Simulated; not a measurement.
# O2Na5SNi, r2SCAN +U: a self-consistent calculation at fixed positions

Program: an electronic-structure code (development build), plane waves with its own PAW datasets. The cell is a slab in vacuum. It was generated, and needn't be a real material.

## Input

Lengths are in Å, energies in eV and positions fractional. Keys for the starting density, mixing and convergence are left out.

```yaml
crystal:
  lattice:
    - [4.744137, 0.0, 0.0]
    - [0.057289, -8.056995, 0.0]
    - [0.0, 0.0, 19.50833463]
  atoms:
    - { symbol: O, position: [0.969296, 0.200377, 0.43579086] }
    - { symbol: O, position: [0.017568, 0.794298, 0.45015966] }
    - { symbol: Na, position: [0.970899, 0.227639, 0.56179343] }
    - { symbol: Na, position: [0.516658, 0.233092, 0.45927126] }
    - { symbol: Na, position: [0.025313, 0.730134, 0.5642888] }
    - { symbol: Na, position: [0.473254, 0.743583, 0.43571121] }
    - { symbol: S, position: [0.50801, 0.47136, 0.55073558] }
    - { symbol: Na, position: [0.056746, 0.494278, 0.43852801] }
    - { symbol: Ni, position: [0.047552, 0.986275, 0.44651247] }
kpoints:
  mp_grid: { grid: [4, 3, 1], shift: [0.0, 0.0, 0.0] }
magnetization:
  spin_polarized: true
scf:
  occupations: { method: fermi_dirac, width: 0.0284 }
hamiltonian:
  pseudopotentials: { kind: paw }
  xc: r2scan
  hubbard:
    projectors: all-electron-ortho-atomic
    sites:
      - { species: Ni, l: d, u_eff: 5.19 }
      - { species: O, l: p, u_eff: 2.67 }
efield:
  axis: 3
  dipole_correction: true
basis:
  ecutwfc: 500
```

## Result

- Free energy: -15330.5411 eV per cell, -1703.3935 eV per atom (its zero depends on the PAW datasets)
- Energy extrapolated to zero smearing: -15330.5411 eV per cell
- Valence electrons: 81
- k-points at the start of the run: 7
- Spin: collinear
- Total spin moment of the cell: about 1.0 μB

Electrons near each atom are the smooth valence density's integral over a sphere (radii in Å: O 0.95, Na 1.40, S 1.32, Ni 1.38). The spheres may overlap, only waves up to 11 Å⁻¹ are summed, and the values aren't ionic charges. The spin moments are the program's own, from other spheres that don't overlap.

| Atom | Electrons | Spin moment, μB |
|---|---|---|
| O 1 | 5.70 | 0.03 |
| O 2 | 5.92 | 0.05 |
| Na 3 | 8.21 | -0.01 |
| Na 4 | 8.39 | 0.00 |
| Na 5 | 8.22 | 0.00 |
| Na 6 | 8.28 | 0.00 |
| S 7 | 5.21 | -0.01 |
| Na 8 | 8.23 | 0.00 |
| Ni 9 | 19.03 | 0.95 |

Long-wave Fourier components of the smooth valence density, as its integral over the cell times exp(-iG·r), in electrons:

| h k l | d, Å | Re | Im |
|---|---|---|---|
| 0 0 1 | 19.508 | -75.2 | -10.5 |
| 0 0 2 | 9.754 | 59.1 | 19.5 |
| 0 1 0 | 8.057 | 7.33 | 0.10 |
| 0 1 1 | 7.447 | -5.85 | -5.65 |
| 0 1 -1 | 7.447 | -8.24 | 5.89 |
| 0 0 3 | 6.503 | -36.0 | -25.8 |
| 0 1 2 | 6.212 | 4.04 | 9.78 |
| 0 1 -2 | 6.212 | 8.33 | -11.2 |
| 0 1 3 | 5.060 | -2.13 | -11.9 |
| 0 1 -3 | 5.060 | -7.44 | 15.1 |
| 0 0 4 | 4.877 | 10.5 | 28.7 |
| 1 0 0 | 4.744 | 28.8 | -6.98 |
| 1 0 1 | 4.610 | -29.2 | 3.94 |
| 1 0 -1 | 4.610 | -23.9 | 9.03 |

This state isn't known to be the ground state.
